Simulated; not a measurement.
# NbCrF6, r2SCAN +U: a self-consistent calculation at fixed positions

Program: an electronic-structure code (development build), plane waves with its own PAW datasets. The cell is strained, with displaced atoms. It was generated, and needn't be a real material.

## Input

Lengths are in Å, energies in eV and positions fractional. Keys for the starting density, mixing and convergence are left out.

```yaml
crystal:
  lattice:
    - [0.065404, 5.597698, -0.027028]
    - [5.648509, 0.065404, -0.061773]
    - [2.904081, 2.85217, -4.195329]
  atoms:
    - { symbol: Nb, position: [0.012042, 0.996346, 0.989585] }
    - { symbol: Cr, position: [0.498936, 0.500854, 0.003595] }
    - { symbol: F, position: [0.251986, 0.251302, 0.992888] }
    - { symbol: F, position: [0.251157, 0.757745, 0.00058] }
    - { symbol: F, position: [0.746936, 0.755047, 0.008369] }
    - { symbol: F, position: [0.758834, 0.243562, 0.009592] }
    - { symbol: F, position: [0.222083, 0.223188, 0.56868] }
    - { symbol: F, position: [0.774348, 0.793031, 0.426536] }
kpoints:
  mp_grid: { grid: [4, 4, 4], shift: [0.5, 0.5, 0.5] }
magnetization:
  spin_polarized: true
scf:
  occupations: { method: fermi_dirac, width: 0.1485 }
hamiltonian:
  pseudopotentials: { kind: paw }
  xc: r2scan
  hubbard:
    projectors: atomic
    sites:
      - { species: Cr, l: d, u: 5.11, j: 0.93 }
      - { species: Nb, l: d, u: 3.36, j: 0.81 }
basis:
  ecutwfc: 500
```

## Result

- Free energy: -12806.5748 eV per cell, -1600.8219 eV per atom (its zero depends on the PAW datasets)
- Energy extrapolated to zero smearing: -12806.5723 eV per cell
- Valence electrons: 69
- k-points at the start of the run: 32
- Spin: collinear
- Total spin moment of the cell: about 3.0 μB

Electrons near each atom are the smooth valence density's integral over a sphere (radii in Å: Nb 1.40, Cr 1.40, F 0.96). The spheres may overlap, only waves up to 11 Å⁻¹ are summed, and the values aren't ionic charges. The spin moments are the program's own, from other spheres that don't overlap.

| Atom | Electrons | Spin moment, μB |
|---|---|---|
| Nb 1 | 12.78 | -0.36 |
| Cr 2 | 13.11 | 3.14 |
| F 3 | 6.80 | -0.02 |
| F 4 | 6.86 | -0.03 |
| F 5 | 6.81 | -0.03 |
| F 6 | 6.82 | -0.02 |
| F 7 | 6.88 | 0.02 |
| F 8 | 6.84 | 0.02 |

Long-wave Fourier components of the smooth valence density, as its integral over the cell times exp(-iG·r), in electrons:

| h k l | d, Å | Re | Im |
|---|---|---|---|
| 0 1 1 | 4.717 | 1.79 | 0.92 |
| 1 0 1 | 4.660 | 2.60 | 0.12 |
| 0 1 0 | 4.621 | 1.42 | 0.11 |
| 1 0 0 | 4.620 | 0.08 | -0.69 |
| 0 0 1 | 4.150 | 33.3 | -0.31 |
| 1 1 1 | 4.021 | 31.4 | -1.01 |
| 1 -1 0 | 3.930 | 31.1 | 0.71 |
| 1 1 2 | 2.921 | 6.11 | -0.61 |
| 1 -1 -1 | 2.866 | 5.37 | -0.96 |
| 1 1 0 | 2.856 | 5.41 | -0.13 |
| 1 -1 1 | 2.841 | 6.00 | -0.19 |
| 0 2 1 | 2.823 | 4.49 | 0.38 |
| 2 0 1 | 2.798 | 4.44 | 0.75 |
| 0 1 2 | 2.506 | -7.98 | 1.40 |

This state isn't known to be the ground state.
